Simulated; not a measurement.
# O2Pa2Br6, RPBE with spin-orbit coupling: a self-consistent calculation at fixed positions

Program: an electronic-structure code (development build), plane waves with its own PAW datasets. The cell matches entry 2106490 of the Crystallography Open Database, at 1.038 times its volume per atom.

## Input

Lengths are in Å, energies in eV and positions fractional. Keys for the starting density, mixing and convergence are left out.

```yaml
crystal:
  lattice:
    - [0.0, 3.919284, 0.0]
    - [8.560969, -1.959642, 0.0]
    - [3.794041, 0.0, -8.655392]
  atoms:
    - { symbol: O, position: [0.731, 0.462, 0.579] }
    - { symbol: O, position: [0.269, 0.538, 0.421] }
    - { symbol: Pa, position: [0.196, 0.392, 0.6849] }
    - { symbol: Pa, position: [0.804, 0.608, 0.3151] }
    - { symbol: Br, position: [0.33, 0.66, 0.7505] }
    - { symbol: Br, position: [0.67, 0.34, 0.2495] }
    - { symbol: Br, position: [0.6169, 0.2338, 0.9341] }
    - { symbol: Br, position: [0.3831, 0.7662, 0.0659] }
    - { symbol: Br, position: [0.0479, 0.0958, 0.6497] }
    - { symbol: Br, position: [0.9521, 0.9042, 0.3503] }
kpoints:
  mp_grid: { grid: [5, 3, 2], shift: [0.0, 0.0, 0.0] }
magnetization:
  noncollinear: true
  spin_orbit: true
scf:
  occupations: { method: fermi_dirac, width: 0.048 }
hamiltonian:
  pseudopotentials: { kind: paw_fr }
  xc: rpbe
basis:
  ecutwfc: 420
```

## Result

- Free energy: -45383.3734 eV per cell, -4538.3373 eV per atom (its zero depends on the PAW datasets)
- Energy extrapolated to zero smearing: -45383.3734 eV per cell
- Valence electrons: 80
- k-points at the start of the run: 16
- Spin: spinor wavefunctions, with every site's spin moment under 0.01 μB

Electrons near each atom are the smooth valence density's integral over a sphere (radii in Å: O 0.95, Pa 1.40, Br 1.40). The spheres may overlap, only waves up to 11 Å⁻¹ are summed, and the values aren't ionic charges.

| Atom | Electrons |
|---|---|
| O 1 | 5.81 |
| O 2 | 5.81 |
| Pa 3 | 9.81 |
| Pa 4 | 9.81 |
| Br 5 | 6.14 |
| Br 6 | 6.14 |
| Br 7 | 6.10 |
| Br 8 | 6.10 |
| Br 9 | 6.10 |
| Br 10 | 6.10 |

Long-wave Fourier components of the smooth valence density, as its integral over the cell times exp(-iG·r), in electrons:

| h k l | d, Å | Re | Im |
|---|---|---|---|
| 0 0 1 | 8.655 | -15.0 | 0.00 |
| 0 1 0 | 7.841 | -23.2 | 0.00 |
| 0 1 1 | 7.499 | 25.3 | 0.00 |
| 0 1 -1 | 4.912 | -0.67 | 0.00 |
| 0 1 2 | 4.663 | -1.35 | 0.00 |
| 0 0 2 | 4.328 | -10.4 | 0.00 |
| 0 2 1 | 4.274 | -18.9 | 0.00 |
| 0 2 0 | 3.920 | 3.29 | 0.00 |
| 1 0 0 | 3.802 | 0.99 | 0.00 |
| 1 -1 0 | 3.802 | 0.99 | 0.00 |
| 0 2 2 | 3.749 | 7.29 | 0.00 |
| 1 0 1 | 3.613 | 2.37 | 0.00 |
| 1 -1 -1 | 3.613 | 2.37 | 0.00 |
| 1 0 -1 | 3.363 | -20.0 | 0.00 |

This state isn't known to be the ground state.
